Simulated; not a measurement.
# Cu2B2Sr, PBE: a self-consistent calculation at fixed positions

Program: an electronic-structure code (development build), plane waves with its own PAW datasets. The cell is a known structure type with other elements put in, at an estimated volume. It was generated, and needn't be a real material.

## Input

Lengths are in Å, energies in eV and positions fractional. Keys for the starting density, mixing and convergence are left out.

```yaml
crystal:
  lattice:
    - [0.0, 3.953659, 0.0]
    - [3.953659, 0.0, 0.0]
    - [1.976829, 1.976829, -4.706737]
  atoms:
    - { symbol: Cu, position: [0.75, 0.25, 0.5] }
    - { symbol: Cu, position: [0.25, 0.75, 0.5] }
    - { symbol: B, position: [0.379, 0.379, 0.242] }
    - { symbol: B, position: [0.621, 0.621, 0.758] }
    - { symbol: Sr, position: [0.0, 0.0, 0.0] }
kpoints:
  mp_grid: { grid: [5, 5, 4], shift: [0.0, 0.0, 0.0] }
magnetization:
  spin_polarized: false
scf:
  occupations: { method: gaussian, width: 0.0992 }
  lower_state_search: "off"
hamiltonian:
  pseudopotentials: { kind: paw }
  xc: pbe
basis:
  ecutwfc: 420
```

## Result

- Free energy: -17104.6251 eV per cell, -3420.9250 eV per atom (its zero depends on the PAW datasets)
- Energy extrapolated to zero smearing: -17104.6180 eV per cell
- Valence electrons: 54
- k-points at the start of the run: 33
- Spin: not polarised

Electrons near each atom are the smooth valence density's integral over a sphere (radii in Å: Cu 1.40, B 1.15, Sr 1.40). The spheres may overlap, only waves up to 11 Å⁻¹ are summed, and the values aren't ionic charges.

| Atom | Electrons |
|---|---|
| Cu 1 | 18.61 |
| Cu 2 | 18.61 |
| B 3 | 2.49 |
| B 4 | 2.49 |
| Sr 5 | 8.17 |

Long-wave Fourier components of the smooth valence density, as its integral over the cell times exp(-iG·r), in electrons:

| h k l | d, Å | Re | Im |
|---|---|---|---|
| 0 0 1 | 4.707 | -26.5 | 0.00 |
| 0 1 0 | 3.645 | 3.18 | 0.00 |
| 0 1 1 | 3.645 | 3.18 | 0.00 |
| 1 0 0 | 3.645 | 3.18 | 0.00 |
| 1 0 1 | 3.645 | 3.18 | 0.00 |
| 1 -1 0 | 2.796 | -21.5 | 0.00 |
| 1 1 1 | 2.796 | -21.5 | 0.00 |
| 0 1 2 | 2.458 | 4.62 | 0.00 |
| 0 1 -1 | 2.458 | 4.62 | 0.00 |
| 1 0 2 | 2.458 | 4.62 | 0.00 |
| 1 0 -1 | 2.458 | 4.62 | 0.00 |
| 1 1 0 | 2.404 | 29.2 | 0.00 |
| 1 1 2 | 2.404 | 29.2 | 0.00 |
| 1 -1 1 | 2.404 | 29.2 | 0.00 |

This state isn't known to be the ground state.
